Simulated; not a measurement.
# O7In2Si2, PBE: a self-consistent calculation at fixed positions

Program: an electronic-structure code (development build), plane waves with its own PAW datasets. The cell is a known structure type with other elements put in, at an estimated volume. It was generated, and needn't be a real material.

## Input

Lengths are in Å, energies in eV and positions fractional. Keys for the starting density, mixing and convergence are left out.

```yaml
crystal:
  lattice:
    - [-3.28609, 0.0, 4.34821]
    - [1.018089, -4.789713, 0.0]
    - [3.28609, 0.0, 4.34821]
  atoms:
    - { symbol: O, position: [0.0, 0.0, 0.0] }
    - { symbol: O, position: [0.59, 0.782, 0.41] }
    - { symbol: O, position: [0.41, 0.218, 0.59] }
    - { symbol: O, position: [0.922, 0.289, 0.402] }
    - { symbol: O, position: [0.402, 0.711, 0.922] }
    - { symbol: O, position: [0.078, 0.711, 0.598] }
    - { symbol: O, position: [0.598, 0.289, 0.078] }
    - { symbol: In, position: [0.307, 0.5, 0.307] }
    - { symbol: In, position: [0.693, 0.5, 0.693] }
    - { symbol: Si, position: [0.768, 0.092, 0.232] }
    - { symbol: Si, position: [0.232, 0.908, 0.768] }
kpoints:
  mp_grid: { grid: [4, 4, 4], shift: [0.5, 0.0, 0.5] }
magnetization:
  spin_polarized: false
scf:
  occupations: { method: fermi_dirac }
  lower_state_search: "off"
hamiltonian:
  pseudopotentials: { kind: paw }
  xc: pbe
basis:
  ecutwfc: 420
```

## Result

- Free energy: -16445.9104 eV per cell, -1495.0828 eV per atom (its zero depends on the PAW datasets)
- Energy extrapolated to zero smearing: -16445.9104 eV per cell
- Valence electrons: 76
- k-points at the start of the run: 22
- Spin: not polarised

Electrons near each atom are the smooth valence density's integral over a sphere (radii in Å: O 0.95, In 1.40, Si 1.40). The spheres may overlap, only waves up to 11 Å⁻¹ are summed, and the values aren't ionic charges.

| Atom | Electrons |
|---|---|
| O 1 | 5.90 |
| O 2 | 5.81 |
| O 3 | 5.81 |
| O 4 | 5.79 |
| O 5 | 5.79 |
| O 6 | 5.79 |
| O 7 | 5.79 |
| In 8 | 11.62 |
| In 9 | 11.62 |
| Si 10 | 5.95 |
| Si 11 | 5.95 |

Long-wave Fourier components of the smooth valence density, as its integral over the cell times exp(-iG·r), in electrons:

| h k l | d, Å | Re | Im |
|---|---|---|---|
| 0 0 1 | 5.170 | -9.77 | 0.00 |
| 1 0 0 | 5.170 | -9.77 | 0.00 |
| 0 1 0 | 4.790 | -14.0 | 0.00 |
| 1 0 1 | 4.348 | -4.17 | 0.00 |
| 0 1 1 | 3.849 | 3.08 | 0.00 |
| 1 -1 0 | 3.849 | 3.08 | 0.00 |
| 0 1 -1 | 3.253 | 14.6 | 0.00 |
| 1 1 0 | 3.253 | 14.6 | 0.00 |
| 1 1 1 | 3.219 | 22.3 | 0.00 |
| 1 -1 1 | 3.219 | 22.3 | 0.00 |
| 1 0 -1 | 3.214 | 3.67 | 0.00 |
| 1 -1 -1 | 2.970 | -17.0 | 0.00 |
| 1 0 2 | 2.643 | 8.09 | 0.00 |
| 2 0 1 | 2.643 | 8.09 | 0.00 |

This state isn't known to be the ground state.
